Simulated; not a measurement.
# RbF, PBE: a self-consistent calculation at fixed positions

Program: an electronic-structure code (development build), plane waves with its own PAW datasets. The cell matches entry 9008708 of the Crystallography Open Database, at 1.020 times its volume per atom.

## Input

Lengths are in Å, energies in eV and positions fractional. Keys for the starting density, mixing and convergence are left out.

```yaml
crystal:
  lattice:
    - [0.0, 2.83818, 2.83818]
    - [2.83818, 0.0, 2.83818]
    - [2.83818, 2.83818, 0.0]
  atoms:
    - { symbol: Rb, position: [0.0, 0.0, 0.0] }
    - { symbol: F, position: [0.5, 0.5, 0.5] }
kpoints:
  mp_grid: { grid: [6, 6, 6], shift: [0.0, 0.0, 0.0] }
magnetization:
  spin_polarized: false
scf:
  occupations: { method: fermi_dirac }
  lower_state_search: "off"
hamiltonian:
  pseudopotentials: { kind: paw }
  xc: pbe
basis:
  ecutwfc: 420
```

## Result

- Free energy: -4078.2394 eV per cell, -2039.1197 eV per atom (its zero depends on the PAW datasets)
- Energy extrapolated to zero smearing: -4078.2394 eV per cell
- Valence electrons: 16
- k-points at the start of the run: 16
- Spin: not polarised

Electrons near each atom are the smooth valence density's integral over a sphere (radii in Å: Rb 1.40, F 0.96). The spheres may overlap, only waves up to 11 Å⁻¹ are summed, and the values aren't ionic charges.

| Atom | Electrons |
|---|---|
| Rb 1 | 7.48 |
| F 2 | 6.67 |

Long-wave Fourier components of the smooth valence density, as its integral over the cell times exp(-iG·r), in electrons:

| h k l | d, Å | Re | Im |
|---|---|---|---|
| 0 0 1 | 3.277 | -1.19 | 0.00 |
| 0 1 0 | 3.277 | -1.19 | 0.00 |
| 1 0 0 | 3.277 | -1.19 | 0.00 |
| 1 1 1 | 3.277 | -1.19 | 0.00 |
| 0 1 1 | 2.838 | 9.32 | 0.00 |
| 1 0 1 | 2.838 | 9.32 | 0.00 |
| 1 1 0 | 2.838 | 9.32 | 0.00 |
| 0 1 -1 | 2.007 | 5.83 | 0.00 |
| 1 0 -1 | 2.007 | 5.83 | 0.00 |
| 1 1 2 | 2.007 | 5.83 | 0.00 |
| 1 2 1 | 2.007 | 5.83 | 0.00 |
| 1 -1 0 | 2.007 | 5.83 | 0.00 |
| 2 1 1 | 2.007 | 5.83 | 0.00 |
| 0 1 2 | 1.712 | -2.22 | 0.00 |

This state isn't known to be the ground state.
